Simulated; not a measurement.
# In2Br6, PBE: a self-consistent calculation at fixed positions

Program: an electronic-structure code (development build), plane waves with its own PAW datasets. The cell is strained, with displaced atoms. It was generated, and needn't be a real material.

## Input

Lengths are in Å, energies in eV and positions fractional. Keys for the starting density, mixing and convergence are left out.

```yaml
crystal:
  lattice:
    - [6.67294, -0.007399, 0.007906]
    - [3.34295, -5.98869, -0.058813]
    - [2.159688, -0.070038, -6.472447]
  atoms:
    - { symbol: In, position: [0.125135, 0.684001, 0.995468] }
    - { symbol: In, position: [0.795116, 0.363232, 0.987702] }
    - { symbol: Br, position: [0.234421, 0.99864, 0.740835] }
    - { symbol: Br, position: [0.712107, 0.001939, 0.260091] }
    - { symbol: Br, position: [0.943987, 0.655295, 0.73589] }
    - { symbol: Br, position: [0.447863, 0.631756, 0.237273] }
    - { symbol: Br, position: [0.037458, 0.346564, 0.245315] }
    - { symbol: Br, position: [0.585491, 0.355765, 0.759576] }
kpoints:
  mp_grid: { grid: [3, 3, 3], shift: [0.0, 0.5, 0.5] }
magnetization:
  spin_polarized: false
scf:
  occupations: { method: fermi_dirac }
  lower_state_search: "off"
hamiltonian:
  pseudopotentials: { kind: paw }
  xc: pbe
basis:
  ecutwfc: 420
```

## Result

- Free energy: -27900.5772 eV per cell, -3487.5721 eV per atom (its zero depends on the PAW datasets)
- Energy extrapolated to zero smearing: -27900.5771 eV per cell
- Valence electrons: 68
- k-points at the start of the run: 14
- Spin: not polarised

Electrons near each atom are the smooth valence density's integral over a sphere (radii in Å: In 1.40, Br 1.40). The spheres may overlap, only waves up to 11 Å⁻¹ are summed, and the values aren't ionic charges.

| Atom | Electrons |
|---|---|
| In 1 | 11.25 |
| In 2 | 11.44 |
| Br 3 | 6.01 |
| Br 4 | 6.00 |
| Br 5 | 6.09 |
| Br 6 | 6.09 |
| Br 7 | 6.03 |
| Br 8 | 6.12 |

Long-wave Fourier components of the smooth valence density, as the integral over the cell of the density times exp(-iG·r), in electrons:

| h k l | d, Å | Re | Im |
|---|---|---|---|
| 0 0 1 | 6.474 | 22.0 | 1.12 |
| 0 1 0 | 5.984 | -13.7 | 1.44 |
| 1 0 0 | 5.608 | 10.2 | 4.23 |
| 1 1 0 | 5.587 | 10.3 | -0.23 |
| 1 1 1 | 5.002 | 9.91 | 2.69 |
| 1 0 1 | 4.950 | 11.4 | 4.70 |
| 0 1 1 | 4.441 | -11.4 | 0.87 |
| 0 1 -1 | 4.349 | -10.5 | 1.35 |
| 1 0 -1 | 3.766 | 6.09 | 0.13 |
| 1 1 -1 | 3.731 | 8.64 | -1.30 |
| 1 -1 0 | 3.382 | -15.8 | -6.86 |
| 1 2 0 | 3.369 | -18.9 | 0.73 |
| 2 1 1 | 3.282 | 11.5 | 5.90 |
| 1 2 1 | 3.245 | 3.08 | 1.54 |

This state isn't known to be the ground state.
